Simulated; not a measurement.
# H2Y2C, PBE: a self-consistent calculation at fixed positions

Program: an electronic-structure code (development build), plane waves with its own PAW datasets. The cell is strained, with displaced atoms. It was generated, and needn't be a real material.

## Input

Lengths are in Å, energies in eV and positions fractional. Keys for the starting density, mixing and convergence are left out.

```yaml
crystal:
  lattice:
    - [1.86494, 3.154962, 0.020215]
    - [-1.855043, 3.149248, 0.09556]
    - [-0.123609, 0.109661, 6.059601]
  atoms:
    - { symbol: H, position: [0.348766, 0.319219, 0.617576] }
    - { symbol: H, position: [0.662674, 0.694816, 0.397286] }
    - { symbol: "Y", position: [0.310194, 0.338223, 0.215579] }
    - { symbol: "Y", position: [0.653822, 0.666829, 0.78634] }
    - { symbol: C, position: [0.98951, 0.967813, 0.999932] }
kpoints:
  mp_grid: { grid: [6, 6, 3], shift: [0.0, 0.5, 0.5] }
magnetization:
  spin_polarized: false
scf:
  occupations: { method: cold, width: 0.0414 }
  lower_state_search: "off"
hamiltonian:
  pseudopotentials: { kind: paw }
  xc: pbe
basis:
  ecutwfc: 420
```

## Result

- Free energy: -7982.5479 eV per cell, -1596.5096 eV per atom (its zero depends on the PAW datasets)
- Energy extrapolated to zero smearing: -7982.5478 eV per cell
- Valence electrons: 28
- k-points at the start of the run: 54
- Spin: not polarised

Electrons near each atom are the smooth valence density's integral over a sphere (radii in Å: H 0.66, Y 1.40, C 1.06). The spheres may overlap, only waves up to 11 Å⁻¹ are summed, and the values aren't ionic charges.

| Atom | Electrons |
|---|---|
| H 1 | 0.67 |
| H 2 | 0.66 |
| Y 3 | 8.95 |
| Y 4 | 8.96 |
| C 5 | 3.71 |

Long-wave Fourier components of the smooth valence density, as its integral over the cell times exp(-iG·r), in electrons:

| h k l | d, Å | Re | Im |
|---|---|---|---|
| 0 0 1 | 6.053 | 6.20 | 0.06 |
| 1 0 0 | 3.208 | -3.56 | -0.39 |
| 0 1 0 | 3.196 | -3.79 | 0.69 |
| 1 1 0 | 3.151 | -4.09 | 0.25 |
| 0 0 2 | 3.026 | -6.81 | 0.08 |
| 0 1 1 | 2.891 | -5.88 | 0.58 |
| 1 0 -1 | 2.854 | 9.71 | 1.04 |
| 1 1 1 | 2.837 | 9.26 | 1.32 |
| 1 0 1 | 2.815 | -5.63 | -0.98 |
| 0 1 -1 | 2.766 | 8.71 | 0.43 |
| 1 1 -1 | 2.754 | -5.42 | -0.40 |
| 0 1 2 | 2.259 | 1.07 | 0.46 |
| 1 1 2 | 2.224 | 8.02 | 0.77 |
| 1 0 -2 | 2.220 | 7.87 | 0.84 |

This state isn't known to be the ground state.
